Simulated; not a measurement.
# O6CaBa2Re, r2SCAN +U: a self-consistent calculation at fixed positions

Program: an electronic-structure code (development build), plane waves with its own PAW datasets. The cell is a crystal's, with a point defect. It was generated, and needn't be a real material.

## Input

Lengths are in Å, energies in eV and positions fractional. Keys for the starting density, mixing and convergence are left out.

```yaml
crystal:
  lattice:
    - [-0.134043, 4.286876, 4.098914]
    - [4.312016, -0.016366, 3.981237]
    - [4.347944, 4.205128, -0.052294]
  atoms:
    - { symbol: O, position: [0.732211, 0.244114, 0.283809] }
    - { symbol: O, position: [0.252169, 0.716625, 0.253153] }
    - { symbol: O, position: [0.240719, 0.725274, 0.779387] }
    - { symbol: O, position: [0.754395, 0.248285, 0.754172] }
    - { symbol: O, position: [0.262122, 0.254112, 0.728781] }
    - { symbol: O, position: [0.723607, 0.755918, 0.262078] }
    - { symbol: Ca, position: [0.488317, 0.546046, 0.474227] }
    - { symbol: Ba, position: [0.239602, 0.240442, 0.253874] }
    - { symbol: Ba, position: [0.741089, 0.754126, 0.761254] }
    - { symbol: Re, position: [0.981185, 0.017264, 0.007464] }
kpoints:
  mp_grid: { grid: [4, 4, 4], shift: [0.5, 0.0, 0.5] }
magnetization:
  spin_polarized: true
scf:
  occupations: { method: fermi_dirac }
hamiltonian:
  pseudopotentials: { kind: paw }
  xc: r2scan
  hubbard:
    projectors: atomic
    sites: [{ species: Re, l: d, u: 4.69, j: 0.56 }]
    double_counting: amf
basis:
  ecutwfc: 500
```

## Result

- Free energy: -28049.3351 eV per cell, -2804.9335 eV per atom (its zero depends on the PAW datasets)
- Energy extrapolated to zero smearing: -28049.3220 eV per cell
- Valence electrons: 81
- k-points at the start of the run: 32
- Spin: collinear
- Total spin moment of the cell: about 0.9 μB

Electrons near each atom are the smooth valence density's integral over a sphere (radii in Å: O 0.95, Ca 1.40, Ba 1.40, Re 1.40). The spheres may overlap, only waves up to 11 Å⁻¹ are summed, and the values aren't ionic charges. The spin moments are the program's own, from other spheres that don't overlap.

| Atom | Electrons | Spin moment, μB |
|---|---|---|
| O 1 | 5.59 | 0.11 |
| O 2 | 5.65 | 0.05 |
| O 3 | 5.60 | 0.06 |
| O 4 | 5.61 | 0.11 |
| O 5 | 5.60 | 0.14 |
| O 6 | 5.75 | 0.04 |
| Ca 7 | 9.71 | 0.00 |
| Ba 8 | 7.34 | 0.00 |
| Ba 9 | 7.33 | 0.00 |
| Re 10 | 13.20 | 0.26 |

Eigenvalues of the Hubbard occupation matrices (spin up; spin down):

- Re 10 5d: 0.40 0.47 0.63 0.65 0.99; 0.33 0.56 0.65 0.66 0.69

Long-wave Fourier components of the smooth valence density, as the integral over the cell of the density times exp(-iG·r), in electrons:

| h k l | d, Å | Re | Im |
|---|---|---|---|
| 1 0 0 | 5.015 | 2.10 | 0.61 |
| 0 0 1 | 4.890 | 2.71 | -1.82 |
| 0 1 0 | 4.830 | 2.66 | 0.89 |
| 1 1 1 | 4.812 | 3.24 | 0.06 |
| 0 1 1 | 4.393 | 17.0 | -0.23 |
| 1 0 1 | 4.253 | 17.0 | 2.33 |
| 1 1 0 | 4.064 | 16.9 | 0.46 |
| 1 -1 0 | 3.090 | 11.5 | 6.27 |
| 1 0 -1 | 3.044 | 12.2 | -1.13 |
| 1 1 2 | 3.022 | 11.7 | 2.03 |
| 2 1 1 | 2.960 | 11.2 | 0.77 |
| 1 2 1 | 2.925 | 10.2 | -1.98 |
| 0 1 -1 | 2.916 | 10.2 | -0.57 |
| 1 -1 -1 | 2.673 | 0.12 | 1.07 |

This state isn't known to be the ground state.
